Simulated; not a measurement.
# LuH2, r2SCAN: a self-consistent calculation at fixed positions

Program: an electronic-structure code (development build), plane waves with its own PAW datasets. The cell matches entry 9009021 of the Crystallography Open Database, at 1.010 times its volume per atom.

## Input

Lengths are in Å, energies in eV and positions fractional. Keys for the starting density, mixing and convergence are left out.

```yaml
crystal:
  lattice:
    - [0.0, 2.524546, 2.524546]
    - [2.524546, 0.0, 2.524546]
    - [2.524546, 2.524546, 0.0]
  atoms:
    - { symbol: Lu, position: [0.0, 0.0, 0.0] }
    - { symbol: H, position: [0.25, 0.25, 0.25] }
    - { symbol: H, position: [0.75, 0.75, 0.75] }
kpoints:
  mp_grid: { grid: [6, 6, 6], shift: [0.0, 0.0, 0.0] }
magnetization:
  spin_polarized: false
scf:
  occupations: { method: fermi_dirac }
  lower_state_search: "off"
hamiltonian:
  pseudopotentials: { kind: paw }
  xc: r2scan
basis:
  ecutwfc: 500
```

## Result

- Free energy: -14777.8870 eV per cell, -4925.9623 eV per atom (its zero depends on the PAW datasets)
- Energy extrapolated to zero smearing: -14777.8796 eV per cell
- Valence electrons: 27
- k-points at the start of the run: 16
- Spin: not polarised

Electrons near each atom are the smooth valence density's integral over a sphere (radii in Å: Lu 1.40, H 0.66). The spheres may overlap, only waves up to 11 Å⁻¹ are summed, and the values aren't ionic charges.

| Atom | Electrons |
|---|---|
| Lu 1 | 22.91 |
| H 2 | 0.72 |
| H 3 | 0.72 |

Long-wave Fourier components of the smooth valence density, as its integral over the cell times exp(-iG·r), in electrons:

| h k l | d, Å | Re | Im |
|---|---|---|---|
| 0 0 1 | 2.915 | 16.9 | 0.00 |
| 0 1 0 | 2.915 | 16.9 | 0.00 |
| 1 0 0 | 2.915 | 16.9 | 0.00 |
| 1 1 1 | 2.915 | 16.9 | 0.00 |
| 0 1 1 | 2.525 | 14.1 | 0.00 |
| 1 0 1 | 2.525 | 14.1 | 0.00 |
| 1 1 0 | 2.525 | 14.1 | 0.00 |
| 0 1 -1 | 1.785 | 11.9 | 0.00 |
| 1 0 -1 | 1.785 | 11.9 | 0.00 |
| 1 1 2 | 1.785 | 11.9 | 0.00 |
| 1 -1 0 | 1.785 | 11.9 | 0.00 |
| 1 2 1 | 1.785 | 11.9 | 0.00 |
| 2 1 1 | 1.785 | 11.9 | 0.00 |
| 0 1 2 | 1.522 | 8.79 | 0.00 |

This state isn't known to be the ground state.
